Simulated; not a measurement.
# Fe3As3Mn3, PBE: a self-consistent calculation at fixed positions

Program: an electronic-structure code (development build), plane waves with its own PAW datasets. The cell matches entry 1526829 of the Crystallography Open Database, at 1.013 times its volume per atom.

## Input

Lengths are in Å, energies in eV and positions fractional. Keys for the starting density, mixing and convergence are left out.

```yaml
crystal:
  lattice:
    - [6.290923, 0.0, 0.0]
    - [-3.145461, 5.448102, 0.0]
    - [0.0, 0.0, 3.559801]
  atoms:
    - { symbol: Fe, position: [0.2557, 0.0, 0.0] }
    - { symbol: Fe, position: [0.7443, 0.7443, 0.0] }
    - { symbol: Fe, position: [0.0, 0.2557, 0.0] }
    - { symbol: As, position: [0.3333, 0.6667, 0.0] }
    - { symbol: As, position: [0.6667, 0.3333, 0.0] }
    - { symbol: As, position: [0.0, 0.0, 0.5] }
    - { symbol: Mn, position: [0.59, 0.0, 0.5] }
    - { symbol: Mn, position: [0.41, 0.41, 0.5] }
    - { symbol: Mn, position: [0.0, 0.59, 0.5] }
kpoints:
  mp_grid: { grid: [4, 4, 5], shift: [0.0, 0.0, 0.5] }
magnetization:
  spin_polarized: false
scf:
  occupations: { method: fermi_dirac }
  lower_state_search: "off"
hamiltonian:
  pseudopotentials: { kind: paw }
  xc: pbe
basis:
  ecutwfc: 420
```

## Result

- Free energy: -39705.0764 eV per cell, -4411.6752 eV per atom (its zero depends on the PAW datasets)
- Energy extrapolated to zero smearing: -39704.7566 eV per cell
- Valence electrons: 138
- k-points at the start of the run: 21
- Spin: not polarised

Electrons near each atom are the smooth valence density's integral over a sphere (radii in Å: Fe 1.40, As 1.40, Mn 1.40). The spheres may overlap, only waves up to 11 Å⁻¹ are summed, and the values aren't ionic charges.

| Atom | Electrons |
|---|---|
| Fe 1 | 15.99 |
| Fe 2 | 15.99 |
| Fe 3 | 15.99 |
| As 4 | 14.49 |
| As 5 | 14.49 |
| As 6 | 14.65 |
| Mn 7 | 14.46 |
| Mn 8 | 14.46 |
| Mn 9 | 14.46 |

Long-wave Fourier components of the smooth valence density, as its integral over the cell times exp(-iG·r), in electrons:

| h k l | d, Å | Re | Im |
|---|---|---|---|
| 0 1 0 | 5.448 | 4.17 | 0.00 |
| 1 0 0 | 5.448 | 4.17 | 0.00 |
| 1 -1 0 | 5.448 | 4.16 | 0.00 |
| 0 0 1 | 3.560 | 14.3 | 0.00 |
| 1 1 0 | 3.146 | 4.80 | -3.24 |
| 1 -2 0 | 3.146 | 4.80 | -3.24 |
| 2 -1 0 | 3.146 | 4.80 | 3.24 |
| 0 1 1 | 2.980 | -2.27 | 0.00 |
| 0 1 -1 | 2.980 | -2.27 | 0.00 |
| 1 0 1 | 2.980 | -2.27 | 0.00 |
| 1 0 -1 | 2.980 | -2.27 | 0.00 |
| 1 -1 1 | 2.980 | -2.28 | 0.00 |
| 1 -1 -1 | 2.980 | -2.28 | 0.00 |
| 0 2 0 | 2.724 | 7.28 | 0.00 |

This state isn't known to be the ground state.
